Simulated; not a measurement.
# Ge2La2Se, a composed functional: a self-consistent calculation at fixed positions

Program: an electronic-structure code (development build), plane waves with its own PAW datasets. The cell is a known structure type with other elements put in, at an estimated volume. It was generated, and needn't be a real material.

## Input

Lengths are in Å, energies in eV and positions fractional. Keys for the starting density, mixing and convergence are left out.

```yaml
crystal:
  lattice:
    - [4.348943, 0.0, 0.0]
    - [-2.174472, 3.766299, 0.0]
    - [0.0, 0.0, 7.453029]
  atoms:
    - { symbol: Ge, position: [0.6667, 0.3333, 0.6287] }
    - { symbol: Ge, position: [0.3333, 0.6667, 0.3713] }
    - { symbol: La, position: [0.66667, 0.33333, 0.27929] }
    - { symbol: La, position: [0.33333, 0.66667, 0.72071] }
    - { symbol: Se, position: [0.0, 0.0, 0.0] }
kpoints:
  mp_grid: { grid: [5, 5, 3], shift: [0.0, 0.0, 0.5] }
magnetization:
  spin_polarized: false
scf:
  occupations: { method: fermi_dirac, width: 0.0226 }
  lower_state_search: "off"
hamiltonian:
  pseudopotentials: { kind: paw }
  xc: { exchange: rpw86, correlation: vwn5 }
basis:
  ecutwfc: 420
```

## Result

- Free energy: -27009.7254 eV per cell, -5401.9451 eV per atom (its zero depends on the PAW datasets)
- Energy extrapolated to zero smearing: -27009.7192 eV per cell
- Valence electrons: 66
- k-points at the start of the run: 24
- Spin: not polarised

Electrons near each atom are the smooth valence density's integral over a sphere (radii in Å: Ge 1.40, La 1.40, Se 1.40). The spheres may overlap, only waves up to 11 Å⁻¹ are summed, and the values aren't ionic charges.

| Atom | Electrons |
|---|---|
| Ge 1 | 13.48 |
| Ge 2 | 13.48 |
| La 3 | 8.65 |
| La 4 | 8.65 |
| Se 5 | 15.09 |

Long-wave Fourier components of the smooth valence density, as its integral over the cell times exp(-iG·r), in electrons:

| h k l | d, Å | Re | Im |
|---|---|---|---|
| 0 0 1 | 7.453 | -6.45 | 0.00 |
| 1 0 0 | 3.766 | -4.11 | 0.00 |
| 0 1 0 | 3.766 | -4.11 | 0.00 |
| 1 -1 0 | 3.766 | -4.12 | 0.00 |
| 0 0 2 | 3.727 | 1.21 | 0.00 |
| 0 1 1 | 3.361 | 24.6 | 0.00 |
| 0 1 -1 | 3.361 | 15.1 | 0.00 |
| 1 0 1 | 3.361 | 15.1 | 0.00 |
| 1 0 -1 | 3.361 | 24.6 | 0.00 |
| 1 -1 1 | 3.361 | 24.6 | 0.00 |
| 1 -1 -1 | 3.361 | 15.1 | 0.00 |
| 1 0 2 | 2.649 | 27.1 | 0.00 |
| 1 0 -2 | 2.649 | -0.15 | 0.00 |
| 0 1 2 | 2.649 | -0.15 | 0.00 |

This state isn't known to be the ground state.
